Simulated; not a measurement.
# ZrCs2Cl6, r2SCAN: a self-consistent calculation at fixed positions

Program: an electronic-structure code (development build), plane waves with its own PAW datasets. The cell is strained, with displaced atoms. It was generated, and needn't be a real material.

## Input

Lengths are in Å, energies in eV and positions fractional. Keys for the starting density, mixing and convergence are left out.

```yaml
crystal:
  lattice:
    - [-0.125276, 5.131563, 5.026327]
    - [5.013864, -0.047147, 4.948198]
    - [5.05434, 5.09391, -0.087623]
  atoms:
    - { symbol: Zr, position: [0.002268, 0.01909, 0.002407] }
    - { symbol: Cs, position: [0.252306, 0.262277, 0.245636] }
    - { symbol: Cs, position: [0.737883, 0.762248, 0.767778] }
    - { symbol: Cl, position: [0.812041, 0.232849, 0.226655] }
    - { symbol: Cl, position: [0.255234, 0.774062, 0.231626] }
    - { symbol: Cl, position: [0.238532, 0.739022, 0.787864] }
    - { symbol: Cl, position: [0.783454, 0.235017, 0.768474] }
    - { symbol: Cl, position: [0.22367, 0.217309, 0.769587] }
    - { symbol: Cl, position: [0.767496, 0.781635, 0.219043] }
kpoints:
  mp_grid: { grid: [3, 3, 3], shift: [0.0, 0.0, 0.0] }
magnetization:
  spin_polarized: false
scf:
  occupations: { method: fermi_dirac }
  lower_state_search: "off"
hamiltonian:
  pseudopotentials: { kind: paw }
  xc: r2scan
basis:
  ecutwfc: 500
```

## Result

- Free energy: -22087.1555 eV per cell, -2454.1284 eV per atom (its zero depends on the PAW datasets)
- Energy extrapolated to zero smearing: -22087.1555 eV per cell
- Valence electrons: 72
- k-points at the start of the run: 14
- Spin: not polarised

Electrons near each atom are the smooth valence density's integral over a sphere (radii in Å: Zr 1.40, Cs 1.40, Cl 1.28). The spheres may overlap, only waves up to 11 Å⁻¹ are summed, and the values aren't ionic charges.

| Atom | Electrons |
|---|---|
| Zr 1 | 10.56 |
| Cs 2 | 6.69 |
| Cs 3 | 6.69 |
| Cl 4 | 6.38 |
| Cl 5 | 6.29 |
| Cl 6 | 6.28 |
| Cl 7 | 6.34 |
| Cl 8 | 6.47 |
| Cl 9 | 6.32 |

Long-wave Fourier components of the smooth valence density, as the integral over the cell of the density times exp(-iG·r), in electrons:

| h k l | d, Å | Re | Im |
|---|---|---|---|
| 1 0 0 | 5.967 | 14.3 | -0.74 |
| 0 0 1 | 5.910 | 15.9 | -0.24 |
| 0 1 0 | 5.845 | 13.4 | -0.93 |
| 1 1 1 | 5.774 | 11.8 | -1.21 |
| 1 0 1 | 5.136 | 8.35 | -0.35 |
| 0 1 1 | 5.094 | 8.57 | -0.18 |
| 1 1 0 | 5.029 | 8.57 | -3.40 |
| 1 -1 0 | 3.647 | 7.12 | 4.82 |
| 1 0 -1 | 3.639 | 7.60 | 0.50 |
| 0 1 -1 | 3.597 | 6.94 | 0.62 |
| 2 1 1 | 3.589 | 6.57 | -2.37 |
| 1 1 2 | 3.587 | 6.58 | 1.36 |
| 1 2 1 | 3.522 | 6.32 | -5.02 |
| 1 -1 -1 | 3.112 | 5.02 | 1.49 |

This state isn't known to be the ground state.
